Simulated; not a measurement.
# Zr2W4, r2SCAN: a self-consistent calculation at fixed positions

Program: an electronic-structure code (development build), plane waves with its own PAW datasets. The cell is strained, with displaced atoms. It was generated, and needn't be a real material.

## Input

Lengths are in Å, energies in eV and positions fractional. Keys for the starting density, mixing and convergence are left out.

```yaml
crystal:
  lattice:
    - [-0.064642, 3.915002, 3.89234]
    - [3.659939, -0.02105, 3.848747]
    - [3.619437, 3.830908, 0.019452]
  atoms:
    - { symbol: Zr, position: [0.015618, 0.00111, 0.993414] }
    - { symbol: Zr, position: [0.237098, 0.259203, 0.275758] }
    - { symbol: W, position: [0.59092, 0.619753, 0.676658] }
    - { symbol: W, position: [0.113524, 0.603873, 0.645303] }
    - { symbol: W, position: [0.644548, 0.636928, 0.118766] }
    - { symbol: W, position: [0.63572, 0.12162, 0.613829] }
kpoints:
  mp_grid: { grid: [4, 4, 4], shift: [0.0, 0.0, 0.5] }
magnetization:
  spin_polarized: false
scf:
  occupations: { method: fermi_dirac, width: 0.1181 }
  lower_state_search: "off"
hamiltonian:
  pseudopotentials: { kind: paw }
  xc: r2scan
basis:
  ecutwfc: 500
```

## Result

- Free energy: -49979.1606 eV per cell, -8329.8601 eV per atom (its zero depends on the PAW datasets)
- Energy extrapolated to zero smearing: -49979.0863 eV per cell
- Valence electrons: 80
- k-points at the start of the run: 32
- Spin: not polarised

Electrons near each atom are the smooth valence density's integral over a sphere (radii in Å: Zr 1.40, W 1.40). The spheres may overlap, only waves up to 11 Å⁻¹ are summed, and the values aren't ionic charges.

| Atom | Electrons |
|---|---|
| Zr 1 | 10.02 |
| Zr 2 | 10.00 |
| W 3 | 12.71 |
| W 4 | 12.70 |
| W 5 | 12.74 |
| W 6 | 12.66 |

Long-wave Fourier components of the smooth valence density, as the integral over the cell of the density times exp(-iG·r), in electrons:

| h k l | d, Å | Re | Im |
|---|---|---|---|
| 1 0 0 | 4.464 | -4.88 | 5.45 |
| 0 1 0 | 4.398 | -6.97 | 5.43 |
| 1 1 1 | 4.362 | -4.66 | -6.72 |
| 0 0 1 | 4.335 | -3.92 | 9.02 |
| 1 0 1 | 3.882 | 0.32 | 0.21 |
| 1 1 0 | 3.860 | -1.07 | -0.72 |
| 0 1 1 | 3.671 | -2.91 | 2.17 |
| 2 1 1 | 2.760 | 10.4 | -5.17 |
| 0 1 -1 | 2.716 | 9.78 | 5.30 |
| 1 -1 0 | 2.705 | 10.2 | 2.01 |
| 1 0 -1 | 2.668 | 9.16 | 2.67 |
| 1 2 1 | 2.652 | 9.63 | -1.45 |
| 1 1 2 | 2.631 | 10.2 | 1.79 |
| 2 0 1 | 2.358 | 10.7 | 12.0 |

This state isn't known to be the ground state.
